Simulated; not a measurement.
# CPr, PBE: a self-consistent calculation at fixed positions

Program: an electronic-structure code (development build), plane waves with its own PAW datasets. The cell is a known structure type with other elements put in, at an estimated volume. It was generated, and needn't be a real material.

## Input

Lengths are in Å, energies in eV and positions fractional. Keys for the starting density, mixing and convergence are left out.

```yaml
crystal:
  lattice:
    - [0.0, 2.737258, 2.737258]
    - [2.737258, 0.0, 2.737258]
    - [2.737258, 2.737258, 0.0]
  atoms:
    - { symbol: C, position: [0.5, 0.5, 0.5] }
    - { symbol: Pr, position: [0.0, 0.0, 0.0] }
kpoints:
  mp_grid: { grid: [6, 6, 6], shift: [0.0, 0.0, 0.0] }
magnetization:
  spin_polarized: false
scf:
  occupations: { method: fermi_dirac, width: 0.0425 }
  lower_state_search: "off"
hamiltonian:
  pseudopotentials: { kind: paw }
  xc: pbe
basis:
  ecutwfc: 420
```

## Result

- Free energy: -7184.6594 eV per cell, -3592.3297 eV per atom (its zero depends on the PAW datasets)
- Energy extrapolated to zero smearing: -7184.6206 eV per cell
- Valence electrons: 17
- k-points at the start of the run: 16
- Spin: not polarised

Electrons near each atom are the smooth valence density's integral over a sphere (radii in Å: C 1.06, Pr 1.40). The spheres may overlap, only waves up to 11 Å⁻¹ are summed, and the values aren't ionic charges.

| Atom | Electrons |
|---|---|
| C 1 | 3.44 |
| Pr 2 | 10.32 |

Long-wave Fourier components of the smooth valence density, as its integral over the cell times exp(-iG·r), in electrons:

| h k l | d, Å | Re | Im |
|---|---|---|---|
| 1 1 1 | 3.161 | 3.41 | 0.00 |
| 0 0 1 | 3.161 | 3.41 | 0.00 |
| 0 1 0 | 3.161 | 3.41 | 0.00 |
| 1 0 0 | 3.161 | 3.41 | 0.00 |
| 0 1 1 | 2.737 | 6.94 | 0.00 |
| 1 0 1 | 2.737 | 6.94 | 0.00 |
| 1 1 0 | 2.737 | 6.94 | 0.00 |
| 0 1 -1 | 1.935 | 3.12 | 0.00 |
| 1 0 -1 | 1.935 | 3.12 | 0.00 |
| 1 1 2 | 1.935 | 3.12 | 0.00 |
| 1 2 1 | 1.935 | 3.12 | 0.00 |
| 1 -1 0 | 1.935 | 3.12 | 0.00 |
| 2 1 1 | 1.935 | 3.12 | 0.00 |
| 0 1 2 | 1.651 | 0.51 | 0.00 |

This state isn't known to be the ground state.
